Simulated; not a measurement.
# MnF3, r2SCAN +U with spin-orbit coupling: a self-consistent calculation at fixed positions

Program: an electronic-structure code (development build), plane waves with its own PAW datasets. The cell is a known structure type with other elements put in, at an estimated volume. It was generated, and needn't be a real material.

## Input

Lengths are in Å, energies in eV and positions fractional. Keys for the starting density, mixing and convergence are left out.

```yaml
crystal:
  lattice:
    - [3.827257, 0.0, 0.0]
    - [0.0, 3.827257, 0.0]
    - [0.0, 0.0, 3.827257]
  atoms:
    - { symbol: Mn, position: [0.0, 0.0, 0.0], spin: 4.5, spin_axis: [0.0, 0.0, 1.0] }
    - { symbol: F, position: [0.5, 0.0, 0.0] }
    - { symbol: F, position: [0.0, 0.5, 0.0] }
    - { symbol: F, position: [0.0, 0.0, 0.5] }
kpoints:
  mp_grid: { grid: [5, 5, 5], shift: [0.0, 0.0, 0.0] }
magnetization:
  noncollinear: true
  spin_orbit: true
scf:
  occupations: { method: methfessel_paxton, width: 0.0579 }
hamiltonian:
  pseudopotentials: { kind: paw_fr }
  xc: r2scan
  hubbard:
    projectors: all-electron-ortho-atomic
    sites: [{ species: Mn, l: d, u: 4.73, j: 0.98 }]
basis:
  ecutwfc: 500
```

## Result

- Free energy: -6333.1201 eV per cell, -1583.2800 eV per atom (its zero depends on the PAW datasets)
- Energy extrapolated to zero smearing: -6333.1202 eV per cell
- Valence electrons: 36
- k-points at the start of the run: 18
- Spin: spinor wavefunctions
- Total spin moment of the cell: about (0.0, 0.0, 4.0) μB

Electrons near each atom are the smooth valence density's integral over a sphere (radii in Å: Mn 1.40, F 0.96). The spheres may overlap, only waves up to 11 Å⁻¹ are summed, and the values aren't ionic charges. The spin moments are the program's own, under a smooth weight round each atom that overlaps its neighbours', so an atom can show some of a neighbour's spin and they needn't add up to the total.

| Atom | Electrons | Spin moment (x, y, z), μB |
|---|---|---|
| Mn 1 | 15.07 | 0.00, 0.00, 3.72 |
| F 2 | 6.78 | 0.00, 0.00, 0.40 |
| F 3 | 6.78 | 0.00, 0.00, 0.40 |
| F 4 | 6.78 | 0.00, 0.00, 0.40 |

Eigenvalues of the Hubbard occupation matrices (spin and orbital together):

- Mn 1 3d: 0.05 0.05 0.05 0.13 0.13 0.71 0.71 0.99 0.99 0.99

Long-wave Fourier components of the smooth valence density, as the integral over the cell of the density times exp(-iG·r), in electrons:

| h k l | d, Å | Re | Im |
|---|---|---|---|
| 0 0 1 | 3.827 | 17.4 | 0.00 |
| 0 1 0 | 3.827 | 17.4 | 0.00 |
| 1 0 0 | 3.827 | 17.4 | 0.00 |
| 0 1 1 | 2.706 | 4.31 | 0.00 |
| 0 1 -1 | 2.706 | 4.31 | 0.00 |
| 1 0 1 | 2.706 | 4.31 | 0.00 |
| 1 0 -1 | 2.706 | 4.31 | 0.00 |
| 1 1 0 | 2.706 | 4.31 | 0.00 |
| 1 -1 0 | 2.706 | 4.31 | 0.00 |
| 1 1 1 | 2.210 | -5.05 | 0.00 |
| 1 1 -1 | 2.210 | -5.05 | 0.00 |
| 1 -1 1 | 2.210 | -5.05 | 0.00 |
| 1 -1 -1 | 2.210 | -5.05 | 0.00 |
| 0 0 2 | 1.914 | 18.6 | 0.00 |

This state isn't known to be the ground state.
